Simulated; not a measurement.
# F8Cs2As2, LDA: a self-consistent calculation at fixed positions

Program: an electronic-structure code (development build), plane waves with its own PAW datasets. The cell is strained, with displaced atoms. It was generated, and needn't be a real material.

## Input

Lengths are in Å, energies in eV and positions fractional. Keys for the starting density, mixing and convergence are left out.

```yaml
crystal:
  lattice:
    - [6.530943, -0.014893, 0.018661]
    - [-0.011, 4.82791, 0.009194]
    - [-3.1164, 0.022023, 7.727326]
  atoms:
    - { symbol: F, position: [0.560848, 0.969487, 0.716539] }
    - { symbol: F, position: [0.457463, 0.435226, 0.292463] }
    - { symbol: Cs, position: [0.109375, 0.793602, 0.777799] }
    - { symbol: Cs, position: [0.918451, 0.29316, 0.228743] }
    - { symbol: F, position: [0.484566, 0.356769, 0.879234] }
    - { symbol: F, position: [0.516857, 0.864988, 0.115639] }
    - { symbol: As, position: [0.546205, 0.301457, 0.694761] }
    - { symbol: As, position: [0.444674, 0.770504, 0.313257] }
    - { symbol: F, position: [0.831108, 0.332969, 0.830779] }
    - { symbol: F, position: [0.151039, 0.780286, 0.157583] }
    - { symbol: F, position: [0.256196, 0.285999, 0.595251] }
    - { symbol: F, position: [0.779564, 0.795058, 0.421016] }
kpoints:
  mp_grid: { grid: [3, 4, 3], shift: [0.5, 0.5, 0.5] }
magnetization:
  spin_polarized: false
scf:
  occupations: { method: fermi_dirac }
  lower_state_search: "off"
hamiltonian:
  pseudopotentials: { kind: paw }
  xc: lda
basis:
  ecutwfc: 420
```

## Result

- Free energy: -26912.3593 eV per cell, -2242.6966 eV per atom (its zero depends on the PAW datasets)
- Energy extrapolated to zero smearing: -26912.3593 eV per cell
- Valence electrons: 104
- k-points at the start of the run: 18
- Spin: not polarised

Electrons near each atom are the smooth valence density's integral over a sphere (radii in Å: F 0.96, Cs 1.40, As 1.40). The spheres may overlap, only waves up to 11 Å⁻¹ are summed, and the values aren't ionic charges.

| Atom | Electrons |
|---|---|
| F 1 | 6.85 |
| F 2 | 6.81 |
| Cs 3 | 6.67 |
| Cs 4 | 6.67 |
| F 5 | 6.75 |
| F 6 | 6.64 |
| As 7 | 16.53 |
| As 8 | 15.23 |
| F 9 | 6.75 |
| F 10 | 6.70 |
| F 11 | 6.77 |
| F 12 | 6.65 |

Long-wave Fourier components of the smooth valence density, as its integral over the cell times exp(-iG·r), in electrons:

| h k l | d, Å | Re | Im |
|---|---|---|---|
| 0 0 1 | 7.736 | -5.51 | 1.35 |
| 1 0 0 | 6.064 | -31.6 | -0.48 |
| 1 0 -1 | 5.968 | 12.9 | 1.99 |
| 0 1 0 | 4.828 | -3.28 | -0.29 |
| 0 1 1 | 4.103 | 30.6 | -1.41 |
| 1 0 1 | 4.091 | -1.28 | -2.26 |
| 0 1 -1 | 4.089 | -30.5 | 2.03 |
| 1 0 -2 | 4.004 | 25.5 | 1.05 |
| 0 0 2 | 3.868 | -34.6 | 0.77 |
| 1 -1 0 | 3.782 | -6.16 | -1.97 |
| 1 1 0 | 3.772 | 8.40 | 3.92 |
| 1 -1 -1 | 3.764 | -39.2 | -3.79 |
| 1 1 -1 | 3.743 | 32.4 | -3.22 |
| 2 0 -1 | 3.265 | -7.58 | -1.04 |

This state isn't known to be the ground state.
